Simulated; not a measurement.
# Na4KP2, r2SCAN0: a self-consistent calculation at fixed positions

Program: an electronic-structure code (development build), plane waves with its own PAW datasets. The cell is a known structure type with other elements put in, at an estimated volume, with no exact symmetry. It was generated, and needn't be a real material.

## Input

Lengths are in Å, energies in eV and positions fractional. Keys for the starting density, mixing and convergence are left out.

```yaml
crystal:
  lattice:
    - [4.95524663, -0.1459085, -0.09347845]
    - [-2.60398438, 4.55831409, 0.05481737]
    - [-0.07409031, -2.97443692, 8.75231077]
  atoms:
    - { symbol: Na, position: [0.18636, 0.410307, 0.62651] }
    - { symbol: Na, position: [0.805348, 0.605477, 0.388374] }
    - { symbol: K, position: [0.975765, 0.967084, 0.001509] }
    - { symbol: P, position: [0.113064, 0.184136, 0.275246] }
    - { symbol: P, position: [0.914738, 0.803049, 0.725256] }
    - { symbol: Na, position: [0.36735, 0.774039, 0.199714] }
    - { symbol: Na, position: [0.592753, 0.191805, 0.797447] }
kpoints:
  mp_grid: { grid: [3, 3, 1], shift: [0, 0, 0] }
magnetization:
  spin_polarized: false
scf:
  occupations: { method: fermi_dirac, width: 0.0172 }
hamiltonian:
  pseudopotentials: { kind: paw }
  xc: r2scan0
basis:
  ecutwfc: 500
```

## Result

The hybrid ran on the mesh above. Its free energy and density were then corrected to a 4×4×2 mesh, by adding the change that an r2SCAN run showed between the two meshes.

- Free energy: -9013.0487 eV per cell, -1287.5784 eV per atom (its zero depends on the PAW datasets)
- Valence electrons: 55
- k-points at the start of the run: 5
- Spin: not polarised

Electrons near each atom are the smooth valence density's integral over a sphere (radii in Å: Na 1.40, K 1.40, P 1.39). The spheres may overlap, only waves up to 11 Å⁻¹ are summed, and the values aren't ionic charges.

| Atom | Electrons |
|---|---|
| Na 1 | 8.25 |
| Na 2 | 8.25 |
| K 3 | 8.19 |
| P 4 | 4.36 |
| P 5 | 4.37 |
| Na 6 | 8.26 |
| Na 7 | 8.27 |

Long-wave Fourier components of the smooth valence density, as its integral over the cell times exp(-iG·r), in electrons:

| h k l | d, Å | Re | Im |
|---|---|---|---|
| 0 0 1 | 8.753 | -0.75 | 0.55 |
| 0 1 -1 | 4.414 | 2.81 | 0.39 |
| 1 -1 0 | 4.402 | 3.42 | -1.07 |
| 0 0 2 | 4.377 | -11.4 | -0.43 |
| 0 1 0 | 4.242 | 0.32 | 2.43 |
| 1 -1 1 | 4.163 | 0.90 | -0.97 |
| 1 0 0 | 4.155 | 5.66 | -0.76 |
| 1 0 -1 | 4.061 | 1.40 | 0.45 |
| 1 -1 -1 | 3.737 | -1.98 | 0.94 |
| 0 1 -2 | 3.697 | -1.12 | 0.51 |
| 1 0 1 | 3.507 | -4.36 | -0.58 |
| 0 1 1 | 3.412 | 28.6 | 1.19 |
| 1 0 -2 | 3.344 | 28.1 | 4.35 |
| 1 -1 2 | 3.335 | 28.7 | 0.41 |

This state isn't known to be the ground state.
